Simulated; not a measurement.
# SiBaF6, PBE: a self-consistent calculation at fixed positions

Program: an electronic-structure code (development build), plane waves with its own PAW datasets. The cell matches entry 1010205 of the Crystallography Open Database, at 1.050 times its volume per atom.

## Input

Lengths are in Å, energies in eV and positions fractional. Keys for the starting density, mixing and convergence are left out.

```yaml
crystal:
  lattice:
    - [4.827712, 0.0, 0.0]
    - [-0.669385, 4.781081, 0.0]
    - [-0.669385, -0.769629, 4.718728]
  atoms:
    - { symbol: Si, position: [0.0, 0.0, 0.0] }
    - { symbol: Ba, position: [0.5, 0.5, 0.5] }
    - { symbol: F, position: [0.746, 0.746, 0.085] }
    - { symbol: F, position: [0.085, 0.746, 0.746] }
    - { symbol: F, position: [0.746, 0.085, 0.746] }
    - { symbol: F, position: [0.254, 0.254, 0.915] }
    - { symbol: F, position: [0.254, 0.915, 0.254] }
    - { symbol: F, position: [0.915, 0.254, 0.254] }
kpoints:
  mp_grid: { grid: [4, 4, 4], shift: [0.0, 0.0, 0.0] }
magnetization:
  spin_polarized: false
scf:
  occupations: { method: fermi_dirac }
  lower_state_search: "off"
hamiltonian:
  pseudopotentials: { kind: paw }
  xc: pbe
basis:
  ecutwfc: 420
```

## Result

- Free energy: -11446.9654 eV per cell, -1430.8707 eV per atom (its zero depends on the PAW datasets)
- Energy extrapolated to zero smearing: -11446.9654 eV per cell
- Valence electrons: 56
- k-points at the start of the run: 13
- Spin: not polarised

Electrons near each atom are the smooth valence density's integral over a sphere (radii in Å: Si 1.40, Ba 1.40, F 0.96). The spheres may overlap, only waves up to 11 Å⁻¹ are summed, and the values aren't ionic charges.

| Atom | Electrons |
|---|---|
| Si 1 | 6.77 |
| Ba 2 | 7.29 |
| F 3 | 6.77 |
| F 4 | 6.77 |
| F 5 | 6.77 |
| F 6 | 6.77 |
| F 7 | 6.77 |
| F 8 | 6.77 |

Long-wave Fourier components of the smooth valence density, as its integral over the cell times exp(-iG·r), in electrons:

| h k l | d, Å | Re | Im |
|---|---|---|---|
| 0 1 0 | 4.719 | 6.37 | 0.00 |
| 0 0 1 | 4.719 | 6.37 | 0.00 |
| 1 0 0 | 4.719 | 6.37 | 0.00 |
| 0 1 -1 | 3.643 | 5.19 | 0.00 |
| 1 0 -1 | 3.643 | 5.19 | 0.00 |
| 1 -1 0 | 3.643 | 5.19 | 0.00 |
| 0 1 1 | 3.097 | 4.24 | 0.00 |
| 1 0 1 | 3.097 | 4.24 | 0.00 |
| 1 1 0 | 3.097 | 4.24 | 0.00 |
| 1 1 -1 | 2.884 | 7.00 | 0.00 |
| 1 -1 1 | 2.884 | 7.00 | 0.00 |
| 1 -1 -1 | 2.884 | 7.00 | 0.00 |
| 1 1 1 | 2.369 | -26.7 | 0.00 |
| 0 2 0 | 2.359 | -11.9 | 0.00 |

This state isn't known to be the ground state.
